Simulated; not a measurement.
# Ba2WNiO6, PBE +U: a self-consistent calculation at fixed positions

Program: an electronic-structure code (development build), plane waves with its own PAW datasets. The cell matches entry 1541639 of the Crystallography Open Database, at 1.023 times its volume per atom.

## Input

Lengths are in Å, energies in eV and positions fractional. Keys for the starting density, mixing and convergence are left out.

```yaml
crystal:
  lattice:
    - [0.0, 4.063192, 4.063192]
    - [4.063192, 0.0, 4.063192]
    - [4.063192, 4.063192, 0.0]
  atoms:
    - { symbol: Ba, position: [0.25, 0.25, 0.25] }
    - { symbol: Ba, position: [0.75, 0.75, 0.75] }
    - { symbol: W, position: [0.0, 0.0, 0.0], spin: 1.0 }
    - { symbol: Ni, position: [0.5, 0.5, 0.5], spin: -2.0 }
    - { symbol: O, position: [0.753, 0.247, 0.247] }
    - { symbol: O, position: [0.247, 0.753, 0.247] }
    - { symbol: O, position: [0.247, 0.753, 0.753] }
    - { symbol: O, position: [0.753, 0.247, 0.753] }
    - { symbol: O, position: [0.247, 0.247, 0.753] }
    - { symbol: O, position: [0.753, 0.753, 0.247] }
kpoints:
  mp_grid: { grid: [4, 4, 4], shift: [0.0, 0.0, 0.0] }
magnetization:
  spin_polarized: true
scf:
  occupations: { method: fermi_dirac, width: 0.0793 }
hamiltonian:
  pseudopotentials: { kind: paw }
  xc: pbe
  hubbard:
    sites: [{ species: Ni, l: d, u_eff: 6.15 }]
    projectors: all-electron-ortho-atomic
basis:
  ecutwfc: 420
```

## Result

- Free energy: -31534.8752 eV per cell, -3153.4875 eV per atom (its zero depends on the PAW datasets)
- Energy extrapolated to zero smearing: -31534.8752 eV per cell
- Valence electrons: 88
- k-points at the start of the run: 8
- Spin: collinear
- Total spin moment of the cell: about -2.0 μB

Electrons near each atom are the smooth valence density's integral over a sphere (radii in Å: Ba 1.40, W 1.40, Ni 1.38, O 0.95). The spheres may overlap, only waves up to 11 Å⁻¹ are summed, and the values aren't ionic charges. The spin moments are the program's own, from other spheres that don't overlap.

| Atom | Electrons | Spin moment, μB |
|---|---|---|
| Ba 1 | 7.42 | 0.00 |
| Ba 2 | 7.42 | 0.00 |
| W 3 | 12.86 | -0.03 |
| Ni 4 | 17.60 | -1.72 |
| O 5 | 5.69 | -0.03 |
| O 6 | 5.69 | -0.03 |
| O 7 | 5.69 | -0.03 |
| O 8 | 5.69 | -0.03 |
| O 9 | 5.69 | -0.03 |
| O 10 | 5.69 | -0.03 |

Eigenvalues of the Hubbard occupation matrices (spin up; spin down):

- Ni 4 3d: 0.13 0.13 0.99 0.99 0.99; 0.99 0.99 1.00 1.00 1.00

Long-wave Fourier components of the smooth valence density, as its integral over the cell times exp(-iG·r), in electrons:

| h k l | d, Å | Re | Im |
|---|---|---|---|
| 0 0 1 | 4.692 | -4.85 | 0.00 |
| 0 1 0 | 4.692 | -4.85 | 0.00 |
| 1 0 0 | 4.692 | -4.85 | 0.00 |
| 1 1 1 | 4.692 | -4.85 | 0.00 |
| 0 1 1 | 4.063 | 24.0 | 0.00 |
| 1 0 1 | 4.063 | 24.0 | 0.00 |
| 1 1 0 | 4.063 | 24.0 | 0.00 |
| 0 1 -1 | 2.873 | 17.5 | 0.00 |
| 1 0 -1 | 2.873 | 17.5 | 0.00 |
| 1 1 2 | 2.873 | 17.5 | 0.00 |
| 1 2 1 | 2.873 | 17.5 | 0.00 |
| 1 -1 0 | 2.873 | 17.5 | 0.00 |
| 2 1 1 | 2.873 | 17.5 | 0.00 |
| 0 1 2 | 2.450 | -6.73 | 0.00 |

This state isn't known to be the ground state.
